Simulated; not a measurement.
# Cu2Si2Zr, r2SCAN: a self-consistent calculation at fixed positions

Program: an electronic-structure code (development build), plane waves with its own PAW datasets. The cell is a known structure type with other elements put in, then strained and with its atoms displaced. It was generated, and needn't be a real material.

## Input

Lengths are in Å, energies in eV and positions fractional. Keys for the starting density, mixing and convergence are left out.

```yaml
crystal:
  lattice:
    - [-0.050331, 3.895043, -0.015]
    - [3.98515, -0.050331, -0.102071]
    - [2.088923, 1.940213, -4.683661]
  atoms:
    - { symbol: Cu, position: [0.74628, 0.257839, 0.497893] }
    - { symbol: Cu, position: [0.256292, 0.772, 0.498743] }
    - { symbol: Si, position: [0.384737, 0.387749, 0.229555] }
    - { symbol: Si, position: [0.620073, 0.605927, 0.741343] }
    - { symbol: Zr, position: [0.988081, 0.009893, 0.997454] }
kpoints:
  mp_grid: { grid: [5, 5, 4], shift: [0.5, 0.0, 0.5] }
magnetization:
  spin_polarized: false
scf:
  occupations: { method: fermi_dirac }
  lower_state_search: "off"
hamiltonian:
  pseudopotentials: { kind: paw }
  xc: r2scan
basis:
  ecutwfc: 500
```

## Result

- Free energy: -18737.6195 eV per cell, -3747.5239 eV per atom (its zero depends on the PAW datasets)
- Energy extrapolated to zero smearing: -18737.6038 eV per cell
- Valence electrons: 58
- k-points at the start of the run: 50
- Spin: not polarised

Electrons near each atom are the smooth valence density's integral over a sphere (radii in Å: Cu 1.40, Si 1.40, Zr 1.40). The spheres may overlap, only waves up to 11 Å⁻¹ are summed, and the values aren't ionic charges.

| Atom | Electrons |
|---|---|
| Cu 1 | 19.13 |
| Cu 2 | 19.15 |
| Si 3 | 3.85 |
| Si 4 | 3.97 |
| Zr 5 | 9.94 |

Long-wave Fourier components of the smooth valence density, as its integral over the cell times exp(-iG·r), in electrons:

| h k l | d, Å | Re | Im |
|---|---|---|---|
| 0 0 1 | 4.620 | -24.9 | -0.20 |
| 0 1 1 | 3.727 | 3.49 | -0.49 |
| 1 0 1 | 3.600 | 5.79 | 0.47 |
| 0 1 0 | 3.588 | 5.85 | -0.63 |
| 1 0 0 | 3.577 | 3.58 | 0.58 |
| 1 -1 0 | 2.820 | -21.0 | -1.76 |
| 1 1 1 | 2.748 | -20.9 | 2.88 |
| 0 1 2 | 2.500 | 6.70 | -0.07 |
| 1 -1 -1 | 2.441 | 30.5 | 2.51 |
| 1 0 2 | 2.426 | 3.97 | 0.56 |
| 1 1 2 | 2.407 | 30.0 | -1.92 |
| 1 0 -1 | 2.406 | 5.55 | 0.18 |
| 0 1 -1 | 2.377 | 3.56 | -0.23 |
| 1 -1 1 | 2.375 | 29.8 | 3.13 |

This state isn't known to be the ground state.
